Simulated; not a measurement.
# GeMn3C, PBE: a self-consistent calculation at fixed positions

Program: an electronic-structure code (development build), plane waves with its own PAW datasets. The cell is a known structure type with other elements put in, then strained and with its atoms displaced. It was generated, and needn't be a real material.

## Input

Lengths are in Å, energies in eV and positions fractional. Keys for the starting density, mixing and convergence are left out.

```yaml
crystal:
  lattice:
    - [4.029964, 0.035295, -0.047521]
    - [0.035295, 3.974153, 0.016436]
    - [-0.047521, 0.016436, 3.995569]
  atoms:
    - { symbol: Ge, position: [0.024273, 0.97165, 0.977972] }
    - { symbol: Mn, position: [0.000197, 0.454583, 0.483637] }
    - { symbol: Mn, position: [0.514824, 0.989657, 0.527165] }
    - { symbol: Mn, position: [0.500531, 0.489506, 0.982912] }
    - { symbol: C, position: [0.496631, 0.539314, 0.510883] }
kpoints:
  mp_grid: { grid: [5, 5, 5], shift: [0.5, 0.5, 0.0] }
magnetization:
  spin_polarized: false
scf:
  occupations: { method: fermi_dirac }
  lower_state_search: "off"
hamiltonian:
  pseudopotentials: { kind: paw }
  xc: pbe
basis:
  ecutwfc: 420
```

## Result

- Free energy: -16241.1100 eV per cell, -3248.2220 eV per atom (its zero depends on the PAW datasets)
- Energy extrapolated to zero smearing: -16240.9563 eV per cell
- Valence electrons: 63
- k-points at the start of the run: 63
- Spin: not polarised

Electrons near each atom are the smooth valence density's integral over a sphere (radii in Å: Ge 1.40, Mn 1.40, C 1.06). The spheres may overlap, only waves up to 11 Å⁻¹ are summed, and the values aren't ionic charges.

| Atom | Electrons |
|---|---|
| Ge 1 | 12.80 |
| Mn 2 | 14.68 |
| Mn 3 | 14.96 |
| Mn 4 | 14.81 |
| C 5 | 4.13 |

Long-wave Fourier components of the smooth valence density, as its integral over the cell times exp(-iG·r), in electrons:

| h k l | d, Å | Re | Im |
|---|---|---|---|
| 1 0 0 | 4.029 | -4.01 | -0.60 |
| 0 0 1 | 3.995 | -3.84 | 3.87 |
| 0 1 0 | 3.974 | -3.50 | -0.71 |
| 1 0 -1 | 2.871 | 1.19 | 0.50 |
| 1 1 0 | 2.854 | 1.82 | -2.22 |
| 0 1 1 | 2.829 | 0.36 | 5.33 |
| 0 1 -1 | 2.805 | 1.55 | -0.14 |
| 1 -1 0 | 2.804 | 1.39 | 1.34 |
| 1 0 1 | 2.803 | 1.23 | -4.94 |
| 1 1 -1 | 2.334 | 32.1 | 1.76 |
| 1 -1 -1 | 2.320 | 30.6 | -8.92 |
| 1 1 1 | 2.311 | 31.1 | 4.83 |
| 1 -1 1 | 2.271 | 30.9 | -5.80 |
| 2 0 0 | 2.014 | 30.6 | -3.60 |

This state isn't known to be the ground state.
